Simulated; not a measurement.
# K4CdI2, a composed functional: a self-consistent calculation at fixed positions

Program: an electronic-structure code (development build), plane waves with its own PAW datasets. The cell is a crystal's, with a point defect. It was generated, and needn't be a real material.

## Input

Lengths are in Å, energies in eV and positions fractional. Keys for the starting density, mixing and convergence are left out.

```yaml
crystal:
  lattice:
    - [6.328821, -0.009288, 0.057164]
    - [-3.172454, 5.399962, -0.014697]
    - [-3.075963, 1.828644, 10.002049]
  atoms:
    - { symbol: K, position: [0.24226, 0.808247, 0.632552] }
    - { symbol: Cd, position: [0.794654, 0.20626, 0.36962] }
    - { symbol: K, position: [0.357473, 0.586437, 0.15862] }
    - { symbol: K, position: [0.586981, 0.372049, 0.828054] }
    - { symbol: K, position: [0.031598, 0.9915, 0.997254] }
    - { symbol: I, position: [0.085043, 0.905223, 0.271592] }
    - { symbol: I, position: [0.976139, 0.155168, 0.735254] }
kpoints:
  mp_grid: { grid: [2, 2, 1], shift: [0, 0, 0] }
magnetization:
  spin_polarized: false
scf:
  occupations: { method: fermi_dirac }
hamiltonian:
  pseudopotentials: { kind: paw }
  xc:
    exchange: pbe
    correlation: pbe
    exx: { coeff: 0.42, omega: 0.238 }
total_charge: -1
basis:
  ecutwfc: 420
```

## Result

The hybrid ran on the mesh above. Its free energy and density were then corrected to a 4×4×2 mesh, by adding the change that a PBE run showed between the two meshes.

- Free energy: -29456.7331 eV per cell, -4208.1047 eV per atom (its zero depends on the PAW datasets)
- Valence electrons: 91
- k-points at the start of the run: 4
- Spin: not polarised

Electrons near each atom are the smooth valence density's integral over a sphere (radii in Å: K 1.40, Cd 1.40, I 1.40). The spheres may overlap, only waves up to 11 Å⁻¹ are summed, and the values aren't ionic charges.

| Atom | Electrons |
|---|---|
| K 1 | 7.81 |
| Cd 2 | 18.64 |
| K 3 | 7.82 |
| K 4 | 7.84 |
| K 5 | 8.06 |
| I 6 | 15.22 |
| I 7 | 15.26 |

Long-wave Fourier components of the smooth valence density, as its integral over the cell times exp(-iG·r), in electrons:

| h k l | d, Å | Re | Im |
|---|---|---|---|
| 0 0 1 | 10.025 | -5.46 | -7.37 |
| 1 0 0 | 5.381 | 28.0 | 1.22 |
| 1 -1 -1 | 5.365 | 25.9 | -11.8 |
| 0 1 0 | 5.306 | 23.1 | -14.9 |
| 1 -1 0 | 5.159 | 0.16 | 4.71 |
| 1 0 -1 | 5.095 | -5.18 | -5.67 |
| 0 1 1 | 5.087 | 4.07 | 2.64 |
| 0 0 2 | 5.012 | -28.4 | 11.3 |
| 1 0 1 | 4.452 | -3.94 | -11.0 |
| 1 -1 -2 | 4.394 | -9.62 | 5.74 |
| 0 1 -1 | 4.373 | -14.4 | 10.9 |
| 1 -1 1 | 4.072 | 14.6 | 1.74 |
| 0 1 2 | 4.027 | 16.9 | 10.6 |
| 1 0 -2 | 4.003 | 13.7 | -1.07 |

This state isn't known to be the ground state.
